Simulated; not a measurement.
# B2Ag2Ba, a composed functional: a self-consistent calculation at fixed positions

Program: an electronic-structure code (development build), plane waves with its own PAW datasets. The cell is a known structure type with other elements put in, then strained and with its atoms displaced. It was generated, and needn't be a real material.

## Input

Lengths are in Å, energies in eV and positions fractional. Keys for the starting density, mixing and convergence are left out.

```yaml
crystal:
  lattice:
    - [0.090591, 4.422337, 0.008256]
    - [4.291317, 0.090591, 0.033728]
    - [2.151592, 2.246829, -4.996959]
  atoms:
    - { symbol: B, position: [0.3622, 0.350301, 0.254603] }
    - { symbol: B, position: [0.635036, 0.643462, 0.725989] }
    - { symbol: Ag, position: [0.789318, 0.264881, 0.456309] }
    - { symbol: Ag, position: [0.220669, 0.756247, 0.507357] }
    - { symbol: Ba, position: [0.024508, 0.024014, 0.974109] }
kpoints:
  mp_grid: { grid: [3, 3, 2], shift: [0, 0, 0] }
magnetization:
  spin_polarized: false
scf:
  occupations: { method: fermi_dirac }
hamiltonian:
  pseudopotentials: { kind: paw }
  xc:
    exchange: pbe
    correlation: pbe
    exx: { coeff: 0.485, omega: 0.141 }
basis:
  ecutwfc: 420
```

## Result

The hybrid ran on the mesh above. Its free energy and density were then corrected to a 5×5×4 mesh, by adding the change that a PBE run showed between the two meshes.

- Free energy: -21460.4125 eV per cell, -4292.0825 eV per atom (its zero depends on the PAW datasets)
- Valence electrons: 54
- k-points at the start of the run: 10
- Spin: not polarised

Electrons near each atom are the smooth valence density's integral over a sphere (radii in Å: B 1.15, Ag 1.40, Ba 1.40). The spheres may overlap, only waves up to 11 Å⁻¹ are summed, and the values aren't ionic charges.

| Atom | Electrons |
|---|---|
| B 1 | 2.27 |
| B 2 | 2.23 |
| Ag 3 | 18.22 |
| Ag 4 | 18.23 |
| Ba 5 | 7.39 |

Long-wave Fourier components of the smooth valence density, as its integral over the cell times exp(-iG·r), in electrons:

| h k l | d, Å | Re | Im |
|---|---|---|---|
| 0 0 1 | 5.018 | -25.9 | -2.62 |
| 1 0 0 | 4.050 | 9.17 | -1.05 |
| 1 0 1 | 4.040 | 1.00 | -0.27 |
| 0 1 0 | 3.966 | 1.97 | -0.76 |
| 0 1 1 | 3.921 | -1.64 | -0.36 |
| 1 1 1 | 3.143 | -19.7 | -0.69 |
| 1 -1 0 | 3.016 | -18.9 | -0.92 |
| 1 1 0 | 2.680 | 24.5 | -3.01 |
| 1 0 -1 | 2.671 | -4.30 | 0.32 |
| 1 0 2 | 2.663 | 1.69 | 0.18 |
| 0 1 -1 | 2.658 | 8.38 | -1.62 |
| 1 1 2 | 2.647 | 25.3 | 3.03 |
| 0 1 2 | 2.618 | 10.3 | 1.67 |
| 1 -1 1 | 2.595 | 24.4 | 3.72 |

This state isn't known to be the ground state.
